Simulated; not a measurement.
# Ru2In2, a composed functional: a self-consistent calculation at fixed positions

Program: an electronic-structure code (development build), plane waves with its own PAW datasets. The cell is a known structure type with other elements put in, at an estimated volume. It was generated, and needn't be a real material.

## Input

Lengths are in Å, energies in eV and positions fractional. Keys for the starting density, mixing and convergence are left out.

```yaml
crystal:
  lattice:
    - [8.97795577, 0.0, 0.0]
    - [0.0, 6.10437041, 0.0]
    - [0.0, 0.0, 5.20617523]
  atoms:
    - { symbol: Ru, position: [0.0, 0.5, 0.683], spin: 2.0 }
    - { symbol: Ru, position: [0.5, 0.0, 0.317], spin: 2.0 }
    - { symbol: In, position: [0.0, 0.0, 0.068] }
    - { symbol: In, position: [0.5, 0.5, 0.932] }
kpoints:
  mp_grid: { grid: [2, 3, 4], shift: [0, 0, 0] }
magnetization:
  spin_polarized: true
scf:
  occupations: { method: fermi_dirac, width: 0.0159 }
hamiltonian:
  pseudopotentials: { kind: paw }
  xc:
    exchange: pbe
    correlation: pbe
    exx: { coeff: 0.152, omega: 0.154 }
basis:
  ecutwfc: 420
```

## Result

- Free energy: -22947.5377 eV per cell, -5736.8844 eV per atom (its zero depends on the PAW datasets)
- Energy extrapolated to zero smearing: -22947.5368 eV per cell
- Valence electrons: 58
- k-points at the start of the run: 12
- Spin: collinear
- Total spin moment of the cell: about 6.1 μB

Electrons near each atom are the smooth valence density's integral over a sphere (radii in Å: Ru 1.40, In 1.40). The spheres may overlap, only waves up to 11 Å⁻¹ are summed, and the values aren't ionic charges. The spin moments are the program's own, from other spheres that don't overlap.

| Atom | Electrons | Spin moment, μB |
|---|---|---|
| Ru 1 | 14.43 | 3.06 |
| Ru 2 | 14.43 | 3.06 |
| In 3 | 11.17 | -0.08 |
| In 4 | 11.17 | -0.08 |

Long-wave Fourier components of the smooth valence density, as its integral over the cell times exp(-iG·r), in electrons:

| h k l | d, Å | Re | Im |
|---|---|---|---|
| 0 0 1 | 5.206 | 8.11 | 0.00 |
| 1 1 0 | 5.048 | -5.69 | 0.00 |
| 1 -1 0 | 5.048 | -5.69 | 0.00 |
| 1 0 1 | 4.504 | 0.00 | 14.8 |
| 1 0 -1 | 4.504 | 0.00 | -14.8 |
| 2 0 0 | 4.489 | 44.6 | 0.00 |
| 0 1 1 | 3.961 | 0.00 | -29.0 |
| 0 1 -1 | 3.961 | 0.00 | 29.0 |
| 1 1 1 | 3.624 | 24.7 | 0.00 |
| 1 1 -1 | 3.624 | 24.7 | 0.00 |
| 1 -1 1 | 3.624 | 24.7 | 0.00 |
| 1 -1 -1 | 3.624 | 24.7 | 0.00 |
| 2 0 1 | 3.400 | 6.59 | 0.00 |
| 2 0 -1 | 3.400 | 6.59 | 0.00 |

This state isn't known to be the ground state.
